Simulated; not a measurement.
# Ru4F12, a composed functional: a self-consistent calculation at fixed positions

Program: an electronic-structure code (development build), plane waves with its own PAW datasets. The cell is a slab in vacuum. It was generated, and needn't be a real material.

## Input

Lengths are in Å, energies in eV and positions fractional. Keys for the starting density, mixing and convergence are left out.

```yaml
crystal:
  lattice:
    - [5.007663, 0.0, 0.0]
    - [2.619527, -4.138207, 0.0]
    - [0.0, 0.0, 18.992216]
  atoms:
    - { symbol: Ru, position: [0.74234, 0.656676, 0.21628], spin: -2.0 }
    - { symbol: Ru, position: [0.372155, 0.367928, 0.455038], spin: 2.0 }
    - { symbol: Ru, position: [0.391296, 0.36438, 0.093771], spin: -2.0 }
    - { symbol: Ru, position: [0.038092, 0.050766, 0.33418], spin: -2.0 }
    - { symbol: F, position: [0.410289, 0.682815, 0.154638] }
    - { symbol: F, position: [0.064256, 0.353703, 0.400839] }
    - { symbol: F, position: [0.715531, 0.014431, 0.15179] }
    - { symbol: F, position: [0.363503, 0.690793, 0.391147] }
    - { symbol: F, position: [0.040746, 0.416955, 0.147715] }
    - { symbol: F, position: [0.718418, 0.047776, 0.401115] }
    - { symbol: F, position: [0.340517, 0.062794, 0.026986] }
    - { symbol: F, position: [0.039964, 0.733685, 0.2783] }
    - { symbol: F, position: [0.034469, 0.703804, 0.036316] }
    - { symbol: F, position: [0.750381, 0.328026, 0.272993] }
    - { symbol: F, position: [0.714798, 0.341385, 0.022547] }
    - { symbol: F, position: [0.368424, 0.997903, 0.277263] }
kpoints:
  mp_grid: { grid: [4, 4, 1], shift: [0.0, 0.5, 0.0] }
magnetization:
  spin_polarized: true
scf:
  occupations: { method: cold, width: 0.2535 }
hamiltonian:
  pseudopotentials: { kind: paw }
  xc:
    exchange: { pbe: { weight: 1.0, kappa: 0.823, mu: 0.1883 } }
    correlation: pbe
basis:
  ecutwfc: 420
```

## Result

- Free energy: -33076.5480 eV per cell, -2067.2843 eV per atom (its zero depends on the PAW datasets)
- Energy extrapolated to zero smearing: -33076.6099 eV per cell
- Valence electrons: 148
- k-points at the start of the run: 8
- Spin: collinear
- Total spin moment of the cell: about -4.3 μB

Electrons near each atom are the smooth valence density's integral over a sphere (radii in Å: Ru 1.40, F 0.96). The spheres may overlap, only waves up to 11 Å⁻¹ are summed, and the values aren't ionic charges. The spin moments are the program's own, from other spheres that don't overlap.

| Atom | Electrons | Spin moment, μB |
|---|---|---|
| Ru 1 | 15.55 | -0.46 |
| Ru 2 | 15.31 | -0.05 |
| Ru 3 | 15.20 | -1.30 |
| Ru 4 | 16.15 | -0.44 |
| F 5 | 6.72 | -0.06 |
| F 6 | 6.76 | -0.03 |
| F 7 | 6.72 | -0.08 |
| F 8 | 6.74 | -0.02 |
| F 9 | 6.80 | -0.09 |
| F 10 | 6.74 | -0.02 |
| F 11 | 6.54 | -0.16 |
| F 12 | 6.76 | -0.04 |
| F 13 | 6.57 | -0.17 |
| F 14 | 6.86 | -0.06 |
| F 15 | 6.52 | -0.19 |
| F 16 | 6.77 | -0.04 |

Long-wave Fourier components of the smooth valence density, as its integral over the cell times exp(-iG·r), in electrons:

| h k l | d, Å | Re | Im |
|---|---|---|---|
| 0 0 1 | 18.992 | 6.07 | -95.8 |
| 0 0 2 | 9.496 | -3.69 | 1.07 |
| 0 0 3 | 6.331 | 8.34 | -29.9 |
| 0 0 4 | 4.748 | -3.28 | -0.69 |
| 1 1 0 | 4.337 | 2.18 | 11.8 |
| 1 0 0 | 4.231 | -3.50 | -7.36 |
| 1 1 1 | 4.228 | -9.79 | -1.07 |
| 1 1 -1 | 4.228 | -5.78 | 1.28 |
| 0 1 0 | 4.138 | -9.60 | -11.2 |
| 1 0 1 | 4.130 | -2.62 | 3.29 |
| 1 0 -1 | 4.130 | -7.63 | 11.0 |
| 0 1 1 | 4.043 | -5.05 | 7.05 |
| 0 1 -1 | 4.043 | -8.07 | 3.07 |
| 1 1 2 | 3.945 | 9.23 | 40.1 |

This state isn't known to be the ground state.
